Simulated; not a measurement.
# Au2Ag2Te8, a composed functional: a self-consistent calculation at fixed positions

Program: an electronic-structure code (development build), plane waves with its own PAW datasets. The cell is disordered. It was generated, and needn't be a real material.

## Input

Lengths are in Å, energies in eV and positions fractional. Keys for the starting density, mixing and convergence are left out.

```yaml
crystal:
  lattice:
    - [7.975892, -0.268437, -1.097911]
    - [0.401066, 7.303275, 1.108814]
    - [0.01341, 0.054367, 6.221619]
  atoms:
    - { symbol: Au, position: [0.158193, 0.428164, 0.601228] }
    - { symbol: Au, position: [0.990251, 0.759774, 0.736099] }
    - { symbol: Ag, position: [0.335644, 0.698211, 0.281437] }
    - { symbol: Ag, position: [0.082523, 0.407606, 0.090966] }
    - { symbol: Te, position: [0.751646, 0.531317, 0.384298] }
    - { symbol: Te, position: [0.176779, 0.047637, 0.43935] }
    - { symbol: Te, position: [0.49888, 0.224089, 0.702273] }
    - { symbol: Te, position: [0.215891, 0.046846, 0.94693] }
    - { symbol: Te, position: [0.624528, 0.877306, 0.548322] }
    - { symbol: Te, position: [0.530999, 0.572919, 0.921773] }
    - { symbol: Te, position: [0.874075, 0.168884, 0.679489] }
    - { symbol: Te, position: [0.75965, 0.891713, 0.054845] }
kpoints:
  mp_grid: { grid: [3, 3, 3], shift: [0.0, 0.0, 0.5] }
magnetization:
  spin_polarized: false
scf:
  occupations: { method: gaussian, width: 0.0502 }
  lower_state_search: "off"
hamiltonian:
  pseudopotentials: { kind: paw }
  xc: { exchange: { b88: 0.35, pbe: 0.65 }, correlation: pbesol }
basis:
  ecutwfc: 420
```

## Result

- Free energy: -97544.8921 eV per cell, -8128.7410 eV per atom (its zero depends on the PAW datasets)
- Energy extrapolated to zero smearing: -97544.8866 eV per cell
- Valence electrons: 204
- k-points at the start of the run: 14
- Spin: not polarised

Electrons near each atom are the smooth valence density's integral over a sphere (radii in Å: Au 1.40, Ag 1.40, Te 1.40). The spheres may overlap, only waves up to 11 Å⁻¹ are summed, and the values aren't ionic charges.

| Atom | Electrons |
|---|---|
| Au 1 | 17.66 |
| Au 2 | 17.66 |
| Ag 3 | 17.85 |
| Ag 4 | 17.81 |
| Te 5 | 13.94 |
| Te 6 | 13.96 |
| Te 7 | 13.97 |
| Te 8 | 13.98 |
| Te 9 | 13.97 |
| Te 10 | 13.95 |
| Te 11 | 14.02 |
| Te 12 | 13.97 |

Long-wave Fourier components of the smooth valence density, as its integral over the cell times exp(-iG·r), in electrons:

| h k l | d, Å | Re | Im |
|---|---|---|---|
| 1 0 0 | 7.981 | 15.2 | -12.6 |
| 0 1 0 | 7.302 | -3.70 | 9.97 |
| 0 0 1 | 6.086 | -11.9 | 22.4 |
| 1 1 0 | 5.448 | -15.8 | -6.63 |
| 1 -1 0 | 5.329 | 15.2 | 19.1 |
| 1 0 -1 | 5.192 | 11.0 | -9.51 |
| 0 1 1 | 5.093 | 17.5 | 18.8 |
| 1 0 1 | 4.550 | -9.52 | 4.50 |
| 1 -1 -1 | 4.499 | -2.38 | -5.73 |
| 0 1 -1 | 4.345 | -20.6 | -9.45 |
| 1 1 1 | 4.114 | -29.9 | -0.39 |
| 1 1 -1 | 4.007 | 34.0 | 2.89 |
| 2 0 0 | 3.990 | -9.30 | -27.5 |
| 0 2 0 | 3.651 | 10.5 | 0.56 |

This state isn't known to be the ground state.
